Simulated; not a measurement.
# Au7Sn2I4, a composed functional: a self-consistent calculation at fixed positions

Program: an electronic-structure code (development build), plane waves with its own PAW datasets. The cell is a known structure type with other elements put in, at an estimated volume. It was generated, and needn't be a real material.

## Input

Lengths are in Å, energies in eV and positions fractional. Keys for the starting density, mixing and convergence are left out.

```yaml
crystal:
  lattice:
    - [6.798386, 0.0, 0.0]
    - [-3.399193, 5.887577, 0.0]
    - [-3.399193, 1.962523, 9.679386]
  atoms:
    - { symbol: Au, position: [0.78747, 0.21253, 0.77031] }
    - { symbol: Au, position: [0.78747, 0.80463, 0.77031] }
    - { symbol: Au, position: [0.19537, 0.21253, 0.77031] }
    - { symbol: Au, position: [0.21253, 0.78747, 0.22969] }
    - { symbol: Au, position: [0.80463, 0.78747, 0.22969] }
    - { symbol: Au, position: [0.21253, 0.19537, 0.22969] }
    - { symbol: Au, position: [0.0, 0.0, 0.0] }
    - { symbol: Sn, position: [0.45008, 0.54992, 0.35024] }
    - { symbol: Sn, position: [0.54992, 0.45008, 0.64976] }
    - { symbol: I, position: [0.18684, 0.81316, 0.56052] }
    - { symbol: I, position: [0.81316, 0.18684, 0.43948] }
    - { symbol: I, position: [0.31482, 0.68518, 0.94446] }
    - { symbol: I, position: [0.68518, 0.31482, 0.05554] }
kpoints:
  mp_grid: { grid: [3, 3, 2], shift: [0.5, 0.5, 0.0] }
magnetization:
  spin_polarized: false
scf:
  occupations: { method: fermi_dirac }
  lower_state_search: "off"
hamiltonian:
  pseudopotentials: { kind: paw }
  xc: { exchange: r2scan, correlation: pbesol }
basis:
  ecutwfc: 500
```

## Result

- Free energy: -134484.1010 eV per cell, -10344.9308 eV per atom (its zero depends on the PAW datasets)
- Energy extrapolated to zero smearing: -134483.8975 eV per cell
- Valence electrons: 229
- k-points at the start of the run: 8
- Spin: not polarised

Electrons near each atom are the smooth valence density's integral over a sphere (radii in Å: Au 1.40, Sn 1.40, I 1.40). The spheres may overlap, only waves up to 11 Å⁻¹ are summed, and the values aren't ionic charges.

| Atom | Electrons |
|---|---|
| Au 1 | 17.80 |
| Au 2 | 17.79 |
| Au 3 | 17.79 |
| Au 4 | 17.80 |
| Au 5 | 17.79 |
| Au 6 | 17.79 |
| Au 7 | 17.88 |
| Sn 8 | 12.25 |
| Sn 9 | 12.25 |
| I 10 | 14.96 |
| I 11 | 14.96 |
| I 12 | 14.96 |
| I 13 | 14.96 |

Long-wave Fourier components of the smooth valence density, as its integral over the cell times exp(-iG·r), in electrons:

| h k l | d, Å | Re | Im |
|---|---|---|---|
| 0 0 1 | 9.679 | 16.8 | 0.00 |
| 0 1 0 | 5.770 | 20.5 | 0.00 |
| 1 0 0 | 5.770 | 20.5 | 0.00 |
| 1 -1 -1 | 5.770 | 20.5 | 0.00 |
| 0 1 1 | 5.456 | 30.7 | 0.00 |
| 1 0 -1 | 5.456 | 30.7 | 0.00 |
| 1 -1 0 | 5.456 | 30.7 | 0.00 |
| 0 0 2 | 4.840 | -40.8 | 0.00 |
| 0 1 -1 | 4.573 | -7.39 | 0.00 |
| 1 -1 -2 | 4.573 | -7.39 | 0.00 |
| 1 0 1 | 4.573 | -7.39 | 0.00 |
| 0 1 2 | 4.135 | -0.16 | 0.00 |
| 1 0 -2 | 4.135 | -0.16 | 0.00 |
| 1 -1 1 | 4.135 | -0.16 | 0.00 |

This state isn't known to be the ground state.
